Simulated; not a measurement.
# GeGd, ωPBEh: a self-consistent calculation at fixed positions

Program: an electronic-structure code (development build), plane waves with its own PAW datasets. The cell is a known structure type with other elements put in, at an estimated volume. It was generated, and needn't be a real material.

## Input

Lengths are in Å, energies in eV and positions fractional. Keys for the starting density, mixing and convergence are left out.

```yaml
crystal:
  lattice:
    - [0.0, 2.892985, 2.892985]
    - [2.892985, 0.0, 2.892985]
    - [2.892985, 2.892985, 0.0]
  atoms:
    - { symbol: Ge, position: [0.0, 0.0, 0.0] }
    - { symbol: Gd, position: [0.5, 0.5, 0.5], spin: 7.0 }
kpoints:
  mp_grid: { grid: [3, 3, 3], shift: [0, 0, 0] }
magnetization:
  spin_polarized: true
scf:
  occupations: { method: fermi_dirac, width: 0.0516 }
hamiltonian:
  pseudopotentials: { kind: paw }
  xc: wpbeh
basis:
  ecutwfc: 420
```

## Result

The hybrid ran on the mesh above. Its free energy and density were then corrected to a 5×5×5 mesh, by adding the change that a PBE run showed between the two meshes.

- Free energy: -13625.2476 eV per cell, -6812.6238 eV per atom (its zero depends on the PAW datasets)
- Valence electrons: 32
- k-points at the start of the run: 4
- Spin: collinear
- Total spin moment of the cell: about 7.1 μB

Electrons near each atom are the smooth valence density's integral over a sphere (radii in Å: Ge 1.40, Gd 1.40). The spheres may overlap, only waves up to 11 Å⁻¹ are summed, and the values aren't ionic charges. The spin moments are the program's own, from other spheres that don't overlap.

| Atom | Electrons | Spin moment, μB |
|---|---|---|
| Ge 1 | 13.02 | -0.07 |
| Gd 2 | 15.67 | 7.06 |

Long-wave Fourier components of the smooth valence density, as the integral over the cell of the density times exp(-iG·r), in electrons:

| h k l | d, Å | Re | Im |
|---|---|---|---|
| 0 1 0 | 3.341 | -1.00 | 0.00 |
| 1 0 0 | 3.341 | -1.00 | 0.00 |
| 1 1 1 | 3.341 | -1.00 | 0.00 |
| 0 0 1 | 3.341 | -1.00 | 0.00 |
| 0 1 1 | 2.893 | 19.5 | 0.00 |
| 1 0 1 | 2.893 | 19.5 | 0.00 |
| 1 1 0 | 2.893 | 19.5 | 0.00 |
| 1 2 1 | 2.046 | 14.1 | 0.00 |
| 2 1 1 | 2.046 | 14.1 | 0.00 |
| 0 1 -1 | 2.046 | 14.1 | 0.00 |
| 1 0 -1 | 2.046 | 14.1 | 0.00 |
| 1 1 2 | 2.046 | 14.1 | 0.00 |
| 1 -1 0 | 2.046 | 14.1 | 0.00 |
| 0 2 1 | 1.744 | 1.33 | 0.00 |

This state isn't known to be the ground state. The atoms' spin moments are those before the correction to the finer mesh.
